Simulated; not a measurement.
# Ta4Se8Ga, r2SCAN: a self-consistent calculation at fixed positions

Program: an electronic-structure code (development build), plane waves with its own PAW datasets. The cell is a slab in vacuum. It was generated, and needn't be a real material.

## Input

Lengths are in Å, energies in eV and positions fractional. Keys for the starting density, mixing and convergence are left out.

```yaml
crystal:
  lattice:
    - [7.431569, 0.0, 0.0]
    - [3.743233, -6.479418, 0.0]
    - [0.0, 0.0, 21.85623186]
  atoms:
    - { symbol: Ta, position: [0.775747, 0.782935, 0.50079183] }
    - { symbol: Ta, position: [0.3586, 0.771635, 0.50245547] }
    - { symbol: Ta, position: [0.751841, 0.361664, 0.49734639] }
    - { symbol: Ta, position: [0.634309, 0.643315, 0.3889051] }
    - { symbol: Se, position: [0.121369, 0.128591, 0.57389889] }
    - { symbol: Se, position: [0.663472, 0.115359, 0.57773326] }
    - { symbol: Se, position: [0.134785, 0.65728, 0.57141039] }
    - { symbol: Se, position: [0.965244, 0.956823, 0.45129865] }
    - { symbol: Se, position: [0.45047, 0.475931, 0.43115075] }
    - { symbol: Se, position: [0.99392, 0.449031, 0.43358861] }
    - { symbol: Se, position: [0.436231, 0.000405, 0.43517006] }
    - { symbol: Se, position: [0.629723, 0.639617, 0.58761971] }
    - { symbol: Ga, position: [0.307143, 0.285731, 0.6110949] }
kpoints:
  mp_grid: { grid: [3, 3, 1], shift: [0.5, 0.5, 0.0] }
magnetization:
  spin_polarized: false
scf:
  occupations: { method: gaussian, width: 0.2031 }
  lower_state_search: "off"
hamiltonian:
  pseudopotentials: { kind: paw }
  xc: r2scan
efield:
  axis: 3
  dipole_correction: true
basis:
  ecutwfc: 500
```

## Result

- Free energy: -87398.3488 eV per cell, -6722.9499 eV per atom (its zero depends on the PAW datasets)
- Energy extrapolated to zero smearing: -87398.2743 eV per cell
- Valence electrons: 193
- k-points at the start of the run: 5
- Spin: not polarised

Electrons near each atom are the smooth valence density's integral over a sphere (radii in Å: Ta 1.40, Se 1.40, Ga 1.40). The spheres may overlap, only waves up to 11 Å⁻¹ are summed, and the values aren't ionic charges.

| Atom | Electrons |
|---|---|
| Ta 1 | 11.03 |
| Ta 2 | 11.20 |
| Ta 3 | 11.08 |
| Ta 4 | 11.28 |
| Se 5 | 15.04 |
| Se 6 | 15.04 |
| Se 7 | 15.04 |
| Se 8 | 15.12 |
| Se 9 | 15.37 |
| Se 10 | 15.18 |
| Se 11 | 15.22 |
| Se 12 | 15.13 |
| Ga 13 | 11.91 |

Long-wave Fourier components of the smooth valence density, as its integral over the cell times exp(-iG·r), in electrons:

| h k l | d, Å | Re | Im |
|---|---|---|---|
| 0 0 1 | 21.856 | -173 | 5.78 |
| 0 0 2 | 10.928 | 119 | -8.15 |
| 0 0 3 | 7.285 | -51.5 | 5.04 |
| 0 1 0 | 6.479 | -8.55 | 10.5 |
| 1 1 0 | 6.458 | -2.46 | -13.4 |
| 1 0 0 | 6.435 | -12.0 | 5.99 |
| 0 1 1 | 6.212 | 14.6 | -5.17 |
| 0 1 -1 | 6.212 | -2.81 | -16.5 |
| 1 1 1 | 6.194 | -9.22 | 10.1 |
| 1 1 -1 | 6.194 | 8.85 | 13.3 |
| 1 0 1 | 6.173 | 15.8 | -3.38 |
| 1 0 -1 | 6.173 | 1.42 | -9.25 |
| 0 1 2 | 5.573 | -11.7 | 2.59 |
| 0 1 -2 | 5.573 | 13.1 | 20.7 |

This state isn't known to be the ground state.
